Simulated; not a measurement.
# Cd6Lu2, r2SCAN: a self-consistent calculation at fixed positions

Program: an electronic-structure code (development build), plane waves with its own PAW datasets. The cell is a slab in vacuum. It was generated, and needn't be a real material.

## Input

Lengths are in Å, energies in eV and positions fractional. Keys for the starting density, mixing and convergence are left out.

```yaml
crystal:
  lattice:
    - [6.369188, 0.0, 0.0]
    - [-2.555196, 5.90627, 0.0]
    - [0.0, 0.0, 19.63980959]
  atoms:
    - { symbol: Cd, position: [0.313086, 0.120085, 0.44643343] }
    - { symbol: Cd, position: [0.694169, 0.873285, 0.56152723] }
    - { symbol: Cd, position: [0.144112, 0.26267, 0.5546069] }
    - { symbol: Cd, position: [0.87362, 0.66373, 0.45130578] }
    - { symbol: Lu, position: [0.374143, 0.63476, 0.43279442] }
    - { symbol: Lu, position: [0.615052, 0.363187, 0.55193978] }
    - { symbol: Cd, position: [0.816546, 0.162492, 0.44266924] }
    - { symbol: Cd, position: [0.168391, 0.807134, 0.56720558] }
kpoints:
  mp_grid: { grid: [3, 3, 1], shift: [0.0, 0.5, 0.0] }
magnetization:
  spin_polarized: false
scf:
  occupations: { method: methfessel_paxton, width: 0.1202 }
  lower_state_search: "off"
hamiltonian:
  pseudopotentials: { kind: paw }
  xc: r2scan
efield:
  axis: 3
  dipole_correction: true
basis:
  ecutwfc: 500
```

## Result

- Free energy: -79093.1536 eV per cell, -9886.6442 eV per atom (its zero depends on the PAW datasets)
- Energy extrapolated to zero smearing: -79093.1515 eV per cell
- Valence electrons: 170
- k-points at the start of the run: 5
- Spin: not polarised

Electrons near each atom are the smooth valence density's integral over a sphere (radii in Å: Cd 1.40, Lu 1.40). The spheres may overlap, only waves up to 11 Å⁻¹ are summed, and the values aren't ionic charges.

| Atom | Electrons |
|---|---|
| Cd 1 | 18.84 |
| Cd 2 | 18.76 |
| Cd 3 | 18.84 |
| Cd 4 | 18.84 |
| Lu 5 | 22.67 |
| Lu 6 | 22.85 |
| Cd 7 | 18.72 |
| Cd 8 | 18.68 |

Long-wave Fourier components of the smooth valence density, as its integral over the cell times exp(-iG·r), in electrons:

| h k l | d, Å | Re | Im |
|---|---|---|---|
| 0 0 1 | 19.640 | -157 | 0.56 |
| 0 0 2 | 9.820 | 121 | -0.91 |
| 0 0 3 | 6.547 | -71.0 | 0.88 |
| 0 1 0 | 5.906 | 1.39 | -0.72 |
| 1 0 0 | 5.846 | -5.55 | -1.30 |
| 0 1 1 | 5.656 | 0.53 | 4.96 |
| 0 1 -1 | 5.656 | -2.64 | -1.62 |
| 1 0 1 | 5.603 | 2.93 | 2.39 |
| 1 0 -1 | 5.603 | 7.02 | -1.45 |
| 1 -1 0 | 5.351 | 8.05 | -4.81 |
| 1 -1 1 | 5.162 | -2.30 | 8.58 |
| 1 -1 -1 | 5.162 | -13.4 | 2.18 |
| 0 1 2 | 5.061 | -3.14 | -9.62 |
| 0 1 -2 | 5.061 | 3.51 | 1.30 |

This state isn't known to be the ground state.
